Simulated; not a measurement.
# Os4Te8, PBE: a self-consistent calculation at fixed positions

Program: an electronic-structure code (development build), plane waves with its own PAW datasets. The cell is a known structure type with other elements put in, at an estimated volume. It was generated, and needn't be a real material.

## Input

Lengths are in Å, energies in eV and positions fractional. Keys for the starting density, mixing and convergence are left out.

```yaml
crystal:
  lattice:
    - [13.64461215, 0.0, 0.0]
    - [0.0, 4.18310493, 0.0]
    - [0.0, 0.0, 5.96587674]
  atoms:
    - { symbol: Os, position: [0.125, 0.25, 0.1535] }
    - { symbol: Os, position: [0.625, 0.25, 0.1535] }
    - { symbol: Os, position: [0.375, 0.75, 0.8465] }
    - { symbol: Os, position: [0.875, 0.75, 0.8465] }
    - { symbol: Te, position: [0.029, 0.25, 0.632] }
    - { symbol: Te, position: [0.529, 0.25, 0.632] }
    - { symbol: Te, position: [0.221, 0.25, 0.632] }
    - { symbol: Te, position: [0.721, 0.25, 0.632] }
    - { symbol: Te, position: [0.279, 0.75, 0.368] }
    - { symbol: Te, position: [0.779, 0.75, 0.368] }
    - { symbol: Te, position: [0.471, 0.75, 0.368] }
    - { symbol: Te, position: [0.971, 0.75, 0.368] }
kpoints:
  mp_grid: { grid: [2, 4, 3], shift: [0.5, 0.0, 0.5] }
magnetization:
  spin_polarized: true
  magnetic_field: 2.31
scf:
  occupations: { method: fermi_dirac }
hamiltonian:
  pseudopotentials: { kind: paw }
  xc: pbe
basis:
  ecutwfc: 420
```

## Result

- Free energy: -101350.5742 eV per cell, -8445.8812 eV per atom (its zero depends on the PAW datasets)
- Energy extrapolated to zero smearing: -101350.3022 eV per cell
- Valence electrons: 192
- k-points at the start of the run: 6
- Spin: collinear
- Total spin moment of the cell: about 7.7 μB

Electrons near each atom are the smooth valence density's integral over a sphere (radii in Å: Os 1.40, Te 1.40). The spheres may overlap, only waves up to 11 Å⁻¹ are summed, and the values aren't ionic charges. The spin moments are the program's own, from other spheres that don't overlap.

| Atom | Electrons | Spin moment, μB |
|---|---|---|
| Os 1 | 14.29 | 1.83 |
| Os 2 | 14.29 | 1.83 |
| Os 3 | 14.29 | 1.83 |
| Os 4 | 14.29 | 1.83 |
| Te 5 | 14.16 | -0.01 |
| Te 6 | 14.16 | -0.01 |
| Te 7 | 14.16 | -0.01 |
| Te 8 | 14.16 | -0.01 |
| Te 9 | 14.16 | -0.01 |
| Te 10 | 14.16 | -0.01 |
| Te 11 | 14.16 | -0.01 |
| Te 12 | 14.16 | -0.01 |

Long-wave Fourier components of the smooth valence density, as its integral over the cell times exp(-iG·r), in electrons:

| h k l | d, Å | Re | Im |
|---|---|---|---|
| 0 0 1 | 5.966 | -42.0 | 0.00 |
| 2 0 1 | 4.491 | -14.7 | 0.00 |
| 2 0 -1 | 4.491 | 14.7 | 0.00 |
| 2 1 0 | 3.566 | -72.5 | 0.00 |
| 2 -1 0 | 3.566 | 72.5 | 0.00 |
| 0 1 1 | 3.425 | 27.4 | 0.00 |
| 0 1 -1 | 3.425 | -27.4 | 0.00 |
| 4 0 0 | 3.411 | 20.9 | 0.00 |
| 2 1 1 | 3.061 | -2.45 | 0.00 |
| 2 1 -1 | 3.061 | -2.45 | 0.00 |
| 2 -1 1 | 3.061 | 2.45 | 0.00 |
| 2 -1 -1 | 3.061 | 2.45 | 0.00 |
| 0 0 2 | 2.983 | -19.2 | 0.00 |
| 4 0 1 | 2.961 | -57.4 | 0.00 |

This state isn't known to be the ground state.
